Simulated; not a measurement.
# PbHgN3O6, PBE: a self-consistent calculation at fixed positions

Program: an electronic-structure code (development build), plane waves with its own PAW datasets. The cell is a known structure type with other elements put in, at an estimated volume. It was generated, and needn't be a real material.

## Input

Lengths are in Å, energies in eV and positions fractional. Keys for the starting density, mixing and convergence are left out.

```yaml
crystal:
  lattice:
    - [5.465548, 0.0, 0.0]
    - [0.0, 5.465548, 0.0]
    - [0.0, 0.0, 5.465548]
  atoms:
    - { symbol: Pb, position: [0.0, 0.0, 0.0] }
    - { symbol: Hg, position: [0.5, 0.5, 0.5] }
    - { symbol: "N", position: [0.0, 0.5, 0.5] }
    - { symbol: "N", position: [0.5, 0.0, 0.5] }
    - { symbol: "N", position: [0.5, 0.5, 0.0] }
    - { symbol: O, position: [0.0, 0.24, 0.5] }
    - { symbol: O, position: [0.0, 0.76, 0.5] }
    - { symbol: O, position: [0.5, 0.0, 0.24] }
    - { symbol: O, position: [0.5, 0.0, 0.76] }
    - { symbol: O, position: [0.24, 0.5, 0.0] }
    - { symbol: O, position: [0.76, 0.5, 0.0] }
kpoints:
  mp_grid: { grid: [4, 4, 4], shift: [0.5, 0.5, 0.5] }
magnetization:
  spin_polarized: false
scf:
  occupations: { method: methfessel_paxton, width: 0.1554 }
  lower_state_search: "off"
hamiltonian:
  pseudopotentials: { kind: paw }
  xc: pbe
total_charge: 1
basis:
  ecutwfc: 420
```

## Result

- Free energy: -30256.8589 eV per cell, -2750.6235 eV per atom (its zero depends on the PAW datasets)
- Energy extrapolated to zero smearing: -30256.8612 eV per cell
- Valence electrons: 84
- k-points at the start of the run: 4
- Spin: not polarised

Electrons near each atom are the smooth valence density's integral over a sphere (radii in Å: Pb 1.40, Hg 1.40, N 1.02, O 0.95). The spheres may overlap, only waves up to 11 Å⁻¹ are summed, and the values aren't ionic charges.

| Atom | Electrons |
|---|---|
| Pb 1 | 11.57 |
| Hg 2 | 18.39 |
| N 3 | 4.94 |
| N 4 | 4.94 |
| N 5 | 4.94 |
| O 6 | 5.49 |
| O 7 | 5.49 |
| O 8 | 5.49 |
| O 9 | 5.49 |
| O 10 | 5.49 |
| O 11 | 5.49 |

Long-wave Fourier components of the smooth valence density, as its integral over the cell times exp(-iG·r), in electrons:

| h k l | d, Å | Re | Im |
|---|---|---|---|
| 0 0 1 | 5.465 | -9.66 | 0.00 |
| 0 1 0 | 5.465 | -9.66 | 0.00 |
| 1 0 0 | 5.465 | -9.66 | 0.00 |
| 0 1 1 | 3.865 | 10.5 | 0.00 |
| 0 1 -1 | 3.865 | 10.5 | 0.00 |
| 1 0 1 | 3.865 | 10.5 | 0.00 |
| 1 0 -1 | 3.865 | 10.5 | 0.00 |
| 1 1 0 | 3.865 | 10.5 | 0.00 |
| 1 -1 0 | 3.865 | 10.5 | 0.00 |
| 1 1 1 | 3.155 | 2.62 | 0.00 |
| 1 1 -1 | 3.155 | 2.62 | 0.00 |
| 1 -1 1 | 3.155 | 2.62 | 0.00 |
| 1 -1 -1 | 3.155 | 2.62 | 0.00 |
| 0 0 2 | 2.733 | 34.5 | 0.00 |

This state isn't known to be the ground state.
